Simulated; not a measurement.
# H8Na2Ga2Tl2Ni2, PBE: a self-consistent calculation at fixed positions

Program: an electronic-structure code (development build), plane waves with its own PAW datasets. The cell is a stack of two films. It was generated, and needn't be a real material.

## Input

Lengths are in Å, energies in eV and positions fractional. Keys for the starting density, mixing and convergence are left out.

```yaml
crystal:
  lattice:
    - [4.732619, 0.070483, -0.100173]
    - [-0.096418, -6.196359, -0.106201]
    - [-0.200994, 0.155769, 9.111603]
  atoms:
    - { symbol: H, position: [0.795236, 0.855793, 0.113106] }
    - { symbol: H, position: [0.486251, 0.346444, 0.483715] }
    - { symbol: H, position: [0.78812, 0.362059, 0.10624] }
    - { symbol: H, position: [0.436845, 0.868221, 0.503178] }
    - { symbol: H, position: [0.273161, 0.668429, 0.199473] }
    - { symbol: H, position: [0.955454, 0.192021, 0.403616] }
    - { symbol: H, position: [0.934993, 0.525203, 0.416559] }
    - { symbol: H, position: [0.301041, 0.046214, 0.18151] }
    - { symbol: Na, position: [0.013847, 0.871781, 0.398174] }
    - { symbol: Na, position: [0.227832, 0.386512, 0.224341] }
    - { symbol: Ga, position: [0.430914, 0.852149, 0.099848] }
    - { symbol: Ga, position: [0.795474, 0.353833, 0.508226] }
    - { symbol: Tl, position: [0.471946, 0.609556, 0.923523] }
    - { symbol: Tl, position: [0.995757, 0.115435, 0.798756] }
    - { symbol: Ni, position: [0.493116, 0.352556, 0.665106] }
    - { symbol: Ni, position: [0.504367, 0.86177, 0.693522] }
kpoints:
  mp_grid: { grid: [4, 3, 2], shift: [0.0, 0.5, 0.0] }
magnetization:
  spin_polarized: false
scf:
  occupations: { method: fermi_dirac }
  lower_state_search: "off"
hamiltonian:
  pseudopotentials: { kind: paw }
  xc: pbe
basis:
  ecutwfc: 420
```

## Result

- Free energy: -45226.1282 eV per cell, -2826.6330 eV per atom (its zero depends on the PAW datasets)
- Energy extrapolated to zero smearing: -45226.0427 eV per cell
- Valence electrons: 114
- k-points at the start of the run: 14
- Spin: not polarised

Electrons near each atom are the smooth valence density's integral over a sphere (radii in Å: H 0.66, Na 1.40, Ga 1.40, Tl 1.40, Ni 1.38). The spheres may overlap, only waves up to 11 Å⁻¹ are summed, and the values aren't ionic charges.

| Atom | Electrons |
|---|---|
| H 1 | 0.62 |
| H 2 | 0.76 |
| H 3 | 0.55 |
| H 4 | 0.60 |
| H 5 | 0.69 |
| H 6 | 0.71 |
| H 7 | 0.72 |
| H 8 | 0.70 |
| Na 9 | 8.26 |
| Na 10 | 8.34 |
| Ga 11 | 12.69 |
| Ga 12 | 12.86 |
| Tl 13 | 11.45 |
| Tl 14 | 11.18 |
| Ni 15 | 17.63 |
| Ni 16 | 17.24 |

Long-wave Fourier components of the smooth valence density, as its integral over the cell times exp(-iG·r), in electrons:

| h k l | d, Å | Re | Im |
|---|---|---|---|
| 0 0 1 | 9.101 | -9.85 | 23.9 |
| 0 1 0 | 6.191 | -0.25 | -0.56 |
| 0 1 -1 | 5.205 | -3.00 | 14.1 |
| 0 1 1 | 5.037 | 11.2 | 20.7 |
| 1 0 0 | 4.728 | -29.8 | -3.72 |
| 0 0 2 | 4.551 | -11.3 | -18.6 |
| 1 0 -1 | 4.273 | 2.16 | 8.83 |
| 1 0 1 | 4.122 | -18.2 | -38.4 |
| 1 -1 0 | 3.816 | 0.22 | 13.7 |
| 0 1 -2 | 3.730 | -7.06 | 4.07 |
| 1 1 0 | 3.701 | 16.3 | -18.2 |
| 0 1 2 | 3.607 | -12.3 | 4.91 |
| 1 -1 -1 | 3.537 | 8.15 | 14.8 |
| 1 -1 1 | 3.502 | 1.08 | 27.5 |

This state isn't known to be the ground state.
